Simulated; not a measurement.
# TlHgN3O6, PBE with spin-orbit coupling: a self-consistent calculation at fixed positions

Program: an electronic-structure code (development build), plane waves with its own PAW datasets. The cell matches entry 1010351 of the Crystallography Open Database, at 1.029 times its volume per atom.

## Input

Lengths are in Å, energies in eV and positions fractional. Keys for the starting density, mixing and convergence are left out.

```yaml
crystal:
  lattice:
    - [5.437347, 0.0, 0.0]
    - [0.0, 5.437347, 0.0]
    - [0.0, 0.0, 5.437347]
  atoms:
    - { symbol: Tl, position: [0.0, 0.0, 0.0] }
    - { symbol: Hg, position: [0.5, 0.5, 0.5] }
    - { symbol: "N", position: [0.0, 0.5, 0.5] }
    - { symbol: "N", position: [0.5, 0.0, 0.5] }
    - { symbol: "N", position: [0.5, 0.5, 0.0] }
    - { symbol: O, position: [0.0, 0.24, 0.5] }
    - { symbol: O, position: [0.0, 0.76, 0.5] }
    - { symbol: O, position: [0.5, 0.0, 0.24] }
    - { symbol: O, position: [0.5, 0.0, 0.76] }
    - { symbol: O, position: [0.24, 0.5, 0.0] }
    - { symbol: O, position: [0.76, 0.5, 0.0] }
kpoints:
  mp_grid: { grid: [4, 4, 4], shift: [0.5, 0.5, 0.5] }
magnetization:
  noncollinear: true
  spin_orbit: true
scf:
  occupations: { method: fermi_dirac, width: 0.0564 }
hamiltonian:
  pseudopotentials: { kind: paw_fr }
  xc: pbe
basis:
  ecutwfc: 420
```

## Result

- Free energy: -29865.0598 eV per cell, -2715.0054 eV per atom (its zero depends on the PAW datasets)
- Energy extrapolated to zero smearing: -29864.9686 eV per cell
- Valence electrons: 84
- k-points at the start of the run: 4
- Spin: spinor wavefunctions, with every site's spin moment under 0.01 μB

Electrons near each atom are the smooth valence density's integral over a sphere (radii in Å: Tl 1.40, Hg 1.40, N 1.02, O 0.95). The spheres may overlap, only waves up to 11 Å⁻¹ are summed, and the values aren't ionic charges.

| Atom | Electrons |
|---|---|
| Tl 1 | 11.10 |
| Hg 2 | 18.47 |
| N 3 | 5.01 |
| N 4 | 5.01 |
| N 5 | 5.01 |
| O 6 | 5.52 |
| O 7 | 5.52 |
| O 8 | 5.52 |
| O 9 | 5.52 |
| O 10 | 5.52 |
| O 11 | 5.52 |

Long-wave Fourier components of the smooth valence density, as its integral over the cell times exp(-iG·r), in electrons:

| h k l | d, Å | Re | Im |
|---|---|---|---|
| 0 0 1 | 5.437 | -10.3 | 0.00 |
| 0 1 0 | 5.437 | -10.3 | 0.00 |
| 1 0 0 | 5.437 | -10.3 | 0.00 |
| 0 1 1 | 3.845 | 9.92 | 0.00 |
| 0 1 -1 | 3.845 | 9.92 | 0.00 |
| 1 0 1 | 3.845 | 9.92 | 0.00 |
| 1 0 -1 | 3.845 | 9.92 | 0.00 |
| 1 1 0 | 3.845 | 9.92 | 0.00 |
| 1 -1 0 | 3.845 | 9.92 | 0.00 |
| 1 1 1 | 3.139 | 2.16 | 0.00 |
| 1 1 -1 | 3.139 | 2.16 | 0.00 |
| 1 -1 1 | 3.139 | 2.16 | 0.00 |
| 1 -1 -1 | 3.139 | 2.16 | 0.00 |
| 0 0 2 | 2.719 | 33.9 | 0.00 |

A later search on this cell and these settings reached a state 54 meV per atom lower, so the state above isn't the ground state.
